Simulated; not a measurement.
# Ba2O6NH3, r2SCAN: a self-consistent calculation at fixed positions

Program: an electronic-structure code (development build), plane waves with its own PAW datasets. The cell is strained, with displaced atoms. It was generated, and needn't be a real material.

## Input

Lengths are in Å, energies in eV and positions fractional. Keys for the starting density, mixing and convergence are left out.

```yaml
crystal:
  lattice:
    - [3.525562, 6.068109, -0.119841]
    - [-3.564731, 6.090724, -0.03824]
    - [-0.044928, -0.05025, 3.6899]
  atoms:
    - { symbol: Ba, position: [0.328666, 0.343045, 0.992537] }
    - { symbol: Ba, position: [0.661379, 0.664616, 0.996407] }
    - { symbol: O, position: [0.177868, 0.99843, 0.002762] }
    - { symbol: O, position: [0.996119, 0.821732, 0.994865] }
    - { symbol: O, position: [0.81605, 0.179844, 0.000692] }
    - { symbol: "N", position: [0.998125, 0.002294, 0.990828] }
    - { symbol: O, position: [0.445932, 0.549712, 0.496981] }
    - { symbol: O, position: [0.548563, 0.006178, 0.497974] }
    - { symbol: O, position: [0.999065, 0.453183, 0.490654] }
    - { symbol: H, position: [0.300793, 0.694014, 0.510749] }
    - { symbol: H, position: [0.696503, 0.995562, 0.497781] }
    - { symbol: H, position: [0.994712, 0.302452, 0.501405] }
kpoints:
  mp_grid: { grid: [3, 3, 5], shift: [0.5, 0.5, 0.5] }
magnetization:
  spin_polarized: false
scf:
  occupations: { method: methfessel_paxton, width: 0.0329 }
  lower_state_search: "off"
hamiltonian:
  pseudopotentials: { kind: paw }
  xc: r2scan
basis:
  ecutwfc: 500
```

## Result

- Free energy: -15776.9403 eV per cell, -1314.7450 eV per atom (its zero depends on the PAW datasets)
- Energy extrapolated to zero smearing: -15776.9403 eV per cell
- Valence electrons: 64
- k-points at the start of the run: 23
- Spin: not polarised

Electrons near each atom are the smooth valence density's integral over a sphere (radii in Å: Ba 1.40, O 0.95, N 1.02, H 0.66). The spheres may overlap, only waves up to 11 Å⁻¹ are summed, and the values aren't ionic charges.

| Atom | Electrons |
|---|---|
| Ba 1 | 7.37 |
| Ba 2 | 7.36 |
| O 3 | 6.00 |
| O 4 | 5.93 |
| O 5 | 5.94 |
| N 6 | 6.57 |
| O 7 | 5.80 |
| O 8 | 5.80 |
| O 9 | 5.74 |
| H 10 | 0.92 |
| H 11 | 0.98 |
| H 12 | 0.82 |

Long-wave Fourier components of the smooth valence density, as its integral over the cell times exp(-iG·r), in electrons:

| h k l | d, Å | Re | Im |
|---|---|---|---|
| 0 1 0 | 6.142 | 1.86 | 0.04 |
| 1 0 0 | 6.105 | 2.25 | -0.07 |
| 1 1 0 | 6.078 | 2.86 | 0.62 |
| 0 0 1 | 3.688 | 10.6 | 0.15 |
| 1 -1 0 | 3.544 | 6.76 | 2.92 |
| 1 2 0 | 3.528 | 7.15 | 2.51 |
| 2 1 0 | 3.507 | 6.63 | -2.46 |
| 1 0 -1 | 3.205 | 11.8 | 0.20 |
| 1 1 -1 | 3.191 | 12.5 | -0.51 |
| 0 1 1 | 3.172 | 11.5 | 0.44 |
| 0 1 -1 | 3.152 | 11.8 | -0.11 |
| 1 1 1 | 3.116 | 11.7 | 0.15 |
| 1 0 1 | 3.111 | 11.8 | 0.22 |
| 0 2 0 | 3.071 | 10.6 | -0.27 |

This state isn't known to be the ground state.
